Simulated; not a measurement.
# Ge2Th2O8, r2SCAN: a self-consistent calculation at fixed positions

Program: an electronic-structure code (development build), plane waves with its own PAW datasets. The cell matches entry 1001686 of the Crystallography Open Database, at 1.039 times its volume per atom.

## Input

Lengths are in Å, energies in eV and positions fractional. Keys for the starting density, mixing and convergence are left out.

```yaml
crystal:
  lattice:
    - [-3.66191394, 3.66191394, 3.31193019]
    - [3.66191394, -3.66191394, 3.31193019]
    - [3.66191394, 3.66191394, -3.31193019]
  atoms:
    - { symbol: Ge, position: [0.5, 0.5, 0.0] }
    - { symbol: Ge, position: [0.25, 0.75, 0.5] }
    - { symbol: Th, position: [0.0, 0.0, 0.0] }
    - { symbol: Th, position: [0.75, 0.25, 0.5] }
    - { symbol: O, position: [0.5017, 0.3214, 0.1803] }
    - { symbol: O, position: [0.0714, 0.3911, 0.3197] }
    - { symbol: O, position: [0.1411, 0.3214, 0.8197] }
    - { symbol: O, position: [0.0714, 0.7517, 0.6803] }
    - { symbol: O, position: [0.2483, 0.9286, 0.3197] }
    - { symbol: O, position: [0.6786, 0.4983, 0.8197] }
    - { symbol: O, position: [0.6089, 0.9286, 0.6803] }
    - { symbol: O, position: [0.6786, 0.8589, 0.1803] }
kpoints:
  mp_grid: { grid: [4, 4, 4], shift: [0.0, 0.0, 0.0] }
magnetization:
  spin_polarized: false
scf:
  occupations: { method: cold, width: 0.2024 }
  lower_state_search: "off"
hamiltonian:
  pseudopotentials: { kind: paw }
  xc: r2scan
basis:
  ecutwfc: 500
```

## Result

- Free energy: -39658.8952 eV per cell, -3304.9079 eV per atom (its zero depends on the PAW datasets)
- Energy extrapolated to zero smearing: -39658.8952 eV per cell
- Valence electrons: 100
- k-points at the start of the run: 13
- Spin: not polarised

Electrons near each atom are the smooth valence density's integral over a sphere (radii in Å: Ge 1.40, Th 1.40, O 0.95). The spheres may overlap, only waves up to 11 Å⁻¹ are summed, and the values aren't ionic charges.

| Atom | Electrons |
|---|---|
| Ge 1 | 14.76 |
| Ge 2 | 14.76 |
| Th 3 | 8.42 |
| Th 4 | 8.42 |
| O 5 | 5.79 |
| O 6 | 5.79 |
| O 7 | 5.79 |
| O 8 | 5.79 |
| O 9 | 5.79 |
| O 10 | 5.79 |
| O 11 | 5.79 |
| O 12 | 5.79 |

Long-wave Fourier components of the smooth valence density, as its integral over the cell times exp(-iG·r), in electrons:

| h k l | d, Å | Re | Im |
|---|---|---|---|
| 0 1 -1 | 4.913 | -5.31 | -5.31 |
| 1 0 0 | 4.913 | -5.31 | -5.31 |
| 0 1 0 | 4.913 | -5.31 | 5.31 |
| 1 0 -1 | 4.913 | -5.31 | 5.31 |
| 1 -1 1 | 3.662 | 38.6 | 0.00 |
| 1 -1 -1 | 3.662 | 38.6 | 0.00 |
| 0 1 -2 | 2.936 | -13.4 | 13.4 |
| 1 0 1 | 2.936 | -13.4 | 13.4 |
| 1 -2 1 | 2.936 | -13.4 | -13.4 |
| 2 -1 0 | 2.936 | -13.4 | 13.4 |
| 0 1 1 | 2.936 | -13.4 | -13.4 |
| 1 0 -2 | 2.936 | -13.4 | -13.4 |
| 1 -2 0 | 2.936 | -13.4 | 13.4 |
| 2 -1 -1 | 2.936 | -13.4 | -13.4 |

This state isn't known to be the ground state.
